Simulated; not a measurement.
# Cd2Ti2O6, r2SCAN +U: a self-consistent calculation at fixed positions

Program: an electronic-structure code (development build), plane waves with its own PAW datasets. The cell matches entry 1010902 of the Crystallography Open Database, at 1.005 times its volume per atom.

## Input

Lengths are in Å, energies in eV and positions fractional. Keys for the starting density, mixing and convergence are left out.

```yaml
crystal:
  lattice:
    - [3.75619612, 0.0, 3.75619612]
    - [0.0, 3.75619612, 0.0]
    - [3.75619612, 0.0, -3.75619612]
  atoms:
    - { symbol: Cd, position: [0.0, 0.0, 0.0] }
    - { symbol: Cd, position: [0.5, 0.0, 0.5] }
    - { symbol: Ti, position: [0.0, 0.5, 0.5], spin: 1.0 }
    - { symbol: Ti, position: [0.5, 0.5, 0.0], spin: 1.0 }
    - { symbol: O, position: [0.25, 0.0, 0.75] }
    - { symbol: O, position: [0.75, 0.0, 0.25] }
    - { symbol: O, position: [0.25, 0.0, 0.25] }
    - { symbol: O, position: [0.75, 0.0, 0.75] }
    - { symbol: O, position: [0.0, 0.5, 0.0] }
    - { symbol: O, position: [0.5, 0.5, 0.5] }
kpoints:
  mp_grid: { grid: [4, 5, 4], shift: [0.5, 0.5, 0.5] }
magnetization:
  spin_polarized: true
scf:
  occupations: { method: fermi_dirac }
hamiltonian:
  pseudopotentials: { kind: paw }
  xc: r2scan
  hubbard:
    projectors: all-electron-ortho-atomic
    sites: [{ species: Ti, l: d, u_eff: 3.1 }]
basis:
  ecutwfc: 500
```

## Result

- Free energy: -24940.7181 eV per cell, -2494.0718 eV per atom (its zero depends on the PAW datasets)
- Energy extrapolated to zero smearing: -24940.6581 eV per cell
- Valence electrons: 100
- k-points at the start of the run: 9
- Spin: collinear
- Total spin moment of the cell: about 3.6 μB

Electrons near each atom are the smooth valence density's integral over a sphere (radii in Å: Cd 1.40, Ti 1.40, O 0.95). The spheres may overlap, only waves up to 11 Å⁻¹ are summed, and the values aren't ionic charges. The spin moments are the program's own, from other spheres that don't overlap.

| Atom | Electrons | Spin moment, μB |
|---|---|---|
| Cd 1 | 20.77 | 0.00 |
| Cd 2 | 20.77 | 0.00 |
| Ti 3 | 10.30 | 1.61 |
| Ti 4 | 10.30 | 1.61 |
| O 5 | 5.84 | -0.01 |
| O 6 | 5.84 | -0.01 |
| O 7 | 5.84 | -0.01 |
| O 8 | 5.84 | -0.01 |
| O 9 | 5.84 | -0.01 |
| O 10 | 5.84 | -0.01 |

Long-wave Fourier components of the smooth valence density, as the integral over the cell of the density times exp(-iG·r), in electrons:

| h k l | d, Å | Re | Im |
|---|---|---|---|
| 0 1 0 | 3.756 | 23.6 | 0.00 |
| 1 0 1 | 3.756 | 23.6 | 0.00 |
| 1 0 -1 | 3.756 | 23.6 | 0.00 |
| 0 0 2 | 2.656 | 29.2 | 0.00 |
| 1 1 1 | 2.656 | 29.2 | 0.00 |
| 1 1 -1 | 2.656 | 29.2 | 0.00 |
| 1 -1 1 | 2.656 | 29.2 | 0.00 |
| 1 -1 -1 | 2.656 | 29.2 | 0.00 |
| 2 0 0 | 2.656 | 29.2 | 0.00 |
| 0 1 2 | 2.169 | -10.8 | 0.00 |
| 0 1 -2 | 2.169 | -10.8 | 0.00 |
| 2 1 0 | 2.169 | -10.8 | 0.00 |
| 2 -1 0 | 2.169 | -10.8 | 0.00 |
| 0 2 0 | 1.878 | 43.1 | 0.00 |

This state isn't known to be the ground state.
